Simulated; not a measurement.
# I2, a composed functional: a self-consistent calculation at fixed positions

Program: an electronic-structure code (development build), plane waves with its own PAW datasets. The cell is a crystal's, with a point defect. It was generated, and needn't be a real material.

## Input

Lengths are in Å, energies in eV and positions fractional. Keys for the starting density, mixing and convergence are left out.

```yaml
crystal:
  lattice:
    - [4.195162, 0.015057, 0.006176]
    - [-2.084541, 3.612231, -0.008886]
    - [0.010263, -0.011127, 6.956733]
  atoms:
    - { symbol: I, position: [0.395148, 0.682241, 0.323001] }
    - { symbol: I, position: [0.708961, 0.411127, 0.795951] }
kpoints:
  mp_grid: { grid: [5, 5, 3], shift: [0.0, 0.0, 0.0] }
magnetization:
  spin_polarized: false
scf:
  occupations: { method: fermi_dirac }
  lower_state_search: "off"
hamiltonian:
  pseudopotentials: { kind: paw }
  xc: { exchange: pbe, correlation: vwn5 }
basis:
  ecutwfc: 420
```

## Result

- Free energy: -15147.7602 eV per cell, -7573.8801 eV per atom (its zero depends on the PAW datasets)
- Energy extrapolated to zero smearing: -15147.6526 eV per cell
- Valence electrons: 34
- k-points at the start of the run: 38
- Spin: not polarised

Electrons near each atom are the smooth valence density's integral over a sphere (radii in Å: I 1.40). The spheres may overlap, only waves up to 11 Å⁻¹ are summed, and the values aren't ionic charges.

| Atom | Electrons |
|---|---|
| I 1 | 14.88 |
| I 2 | 14.88 |

Long-wave Fourier components of the smooth valence density, as its integral over the cell times exp(-iG·r), in electrons:

| h k l | d, Å | Re | Im |
|---|---|---|---|
| 0 0 1 | 6.957 | -2.39 | 0.94 |
| 1 0 0 | 3.641 | -12.2 | 4.13 |
| 0 1 0 | 3.620 | -14.6 | 4.42 |
| 1 -1 0 | 3.618 | -6.10 | 0.21 |
| 0 0 2 | 3.478 | -16.3 | 15.1 |
| 1 0 1 | 3.227 | -12.8 | 10.8 |
| 1 0 -1 | 3.225 | 18.7 | 0.87 |
| 1 -1 1 | 3.216 | 19.3 | -8.31 |
| 0 1 -1 | 3.215 | -14.7 | -1.19 |
| 0 1 1 | 3.207 | 13.4 | -10.6 |
| 1 -1 -1 | 3.205 | -18.8 | -6.65 |
| 1 0 2 | 2.516 | 5.56 | -10.3 |
| 1 0 -2 | 2.514 | 6.25 | 2.79 |
| 1 -1 2 | 2.513 | 1.17 | -1.16 |

This state isn't known to be the ground state.
